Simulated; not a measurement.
# H3CaNi, r2SCAN: a self-consistent calculation at fixed positions

Program: an electronic-structure code (development build), plane waves with its own PAW datasets. The cell matches entry 1528847 of the Crystallography Open Database, at 1.041 times its volume per atom.

## Input

Lengths are in Å, energies in eV and positions fractional. Keys for the starting density, mixing and convergence are left out.

```yaml
crystal:
  lattice:
    - [3.59843, 0.0, 0.0]
    - [0.0, 3.59843, 0.0]
    - [0.0, 0.0, 3.59843]
  atoms:
    - { symbol: H, position: [0.5, 0.0, 0.0] }
    - { symbol: H, position: [0.0, 0.5, 0.0] }
    - { symbol: H, position: [0.0, 0.0, 0.5] }
    - { symbol: Ca, position: [0.5, 0.5, 0.5] }
    - { symbol: Ni, position: [0.0, 0.0, 0.0] }
kpoints:
  mp_grid: { grid: [5, 5, 5], shift: [0.5, 0.5, 0.5] }
magnetization:
  spin_polarized: false
scf:
  occupations: { method: fermi_dirac }
  lower_state_search: "off"
hamiltonian:
  pseudopotentials: { kind: paw }
  xc: r2scan
basis:
  ecutwfc: 500
```

## Result

- Free energy: -7717.3542 eV per cell, -1543.4708 eV per atom (its zero depends on the PAW datasets)
- Energy extrapolated to zero smearing: -7717.3334 eV per cell
- Valence electrons: 31
- k-points at the start of the run: 10
- Spin: not polarised

Electrons near each atom are the smooth valence density's integral over a sphere (radii in Å: H 0.66, Ca 1.40, Ni 1.38). The spheres may overlap, only waves up to 11 Å⁻¹ are summed, and the values aren't ionic charges.

| Atom | Electrons |
|---|---|
| H 1 | 0.68 |
| H 2 | 0.68 |
| H 3 | 0.68 |
| Ca 4 | 8.52 |
| Ni 5 | 17.81 |

Long-wave Fourier components of the smooth valence density, as its integral over the cell times exp(-iG·r), in electrons:

| h k l | d, Å | Re | Im |
|---|---|---|---|
| 0 0 1 | 3.598 | 9.12 | 0.00 |
| 0 1 0 | 3.598 | 9.12 | 0.00 |
| 1 0 0 | 3.598 | 9.12 | 0.00 |
| 0 1 1 | 2.545 | 16.7 | 0.00 |
| 0 1 -1 | 2.545 | 16.7 | 0.00 |
| 1 0 1 | 2.545 | 16.7 | 0.00 |
| 1 0 -1 | 2.545 | 16.7 | 0.00 |
| 1 1 0 | 2.545 | 16.7 | 0.00 |
| 1 -1 0 | 2.545 | 16.7 | 0.00 |
| 1 1 1 | 2.078 | 5.58 | 0.00 |
| 1 1 -1 | 2.078 | 5.58 | 0.00 |
| 1 -1 1 | 2.078 | 5.58 | 0.00 |
| 1 -1 -1 | 2.078 | 5.58 | 0.00 |
| 0 0 2 | 1.799 | 13.6 | 0.00 |

This state isn't known to be the ground state.
